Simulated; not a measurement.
# Cs2RbNaF6, PBE: a self-consistent calculation at fixed positions

Program: an electronic-structure code (development build), plane waves with its own PAW datasets. The cell is disordered. It was generated, and needn't be a real material.

## Input

Lengths are in Å, energies in eV and positions fractional. Keys for the starting density, mixing and convergence are left out.

```yaml
crystal:
  lattice:
    - [6.977815, -1.009496, 0.661765]
    - [0.007243, 6.331025, 1.301479]
    - [0.580826, 1.013857, 5.146691]
  atoms:
    - { symbol: Cs, position: [0.104657, 0.911927, 0.010306] }
    - { symbol: Cs, position: [0.57767, 0.363299, 0.516436] }
    - { symbol: Rb, position: [0.584725, 0.957855, 0.20869] }
    - { symbol: Na, position: [0.129325, 0.509726, 0.659931] }
    - { symbol: F, position: [0.927541, 0.139622, 0.362721] }
    - { symbol: F, position: [0.906062, 0.1919, 0.650737] }
    - { symbol: F, position: [0.784049, 0.384777, 0.914776] }
    - { symbol: F, position: [0.960106, 0.444859, 0.198517] }
    - { symbol: F, position: [0.430445, 0.656184, 0.732371] }
    - { symbol: F, position: [0.499467, 0.645939, 0.015168] }
kpoints:
  mp_grid: { grid: [3, 3, 4], shift: [0.0, 0.0, 0.0] }
magnetization:
  spin_polarized: false
scf:
  occupations: { method: fermi_dirac }
  lower_state_search: "off"
hamiltonian:
  pseudopotentials: { kind: paw }
  xc: pbe
basis:
  ecutwfc: 420
```

## Result

- Free energy: -20941.6391 eV per cell, -2094.1639 eV per atom (its zero depends on the PAW datasets)
- Energy extrapolated to zero smearing: -20941.4672 eV per cell
- Valence electrons: 78
- k-points at the start of the run: 19
- Spin: not polarised

Electrons near each atom are the smooth valence density's integral over a sphere (radii in Å: Cs 1.40, Rb 1.40, Na 1.40, F 0.96). The spheres may overlap, only waves up to 11 Å⁻¹ are summed, and the values aren't ionic charges.

| Atom | Electrons |
|---|---|
| Cs 1 | 6.70 |
| Cs 2 | 6.73 |
| Rb 3 | 7.50 |
| Na 4 | 8.19 |
| F 5 | 6.60 |
| F 6 | 6.62 |
| F 7 | 6.64 |
| F 8 | 6.64 |
| F 9 | 6.67 |
| F 10 | 6.65 |

Long-wave Fourier components of the smooth valence density, as its integral over the cell times exp(-iG·r), in electrons:

| h k l | d, Å | Re | Im |
|---|---|---|---|
| 1 0 0 | 6.828 | 5.37 | 9.24 |
| 0 1 0 | 5.840 | -12.7 | -6.44 |
| 1 -1 0 | 4.968 | -13.7 | 19.9 |
| 0 1 1 | 4.768 | -1.48 | -0.04 |
| 0 0 1 | 4.731 | 3.14 | 3.96 |
| 1 0 1 | 4.412 | 2.59 | -1.22 |
| 1 1 1 | 4.050 | -1.28 | 1.07 |
| 1 1 0 | 4.048 | 16.7 | -14.8 |
| 1 -1 -1 | 3.782 | 3.16 | -8.34 |
| 1 0 -1 | 3.517 | -12.1 | 3.21 |
| 2 0 0 | 3.414 | 20.2 | 1.69 |
| 2 -1 0 | 3.251 | -9.44 | -4.37 |
| 1 -1 1 | 3.155 | -4.25 | -6.88 |
| 2 0 1 | 3.147 | -3.41 | -8.93 |

This state isn't known to be the ground state.
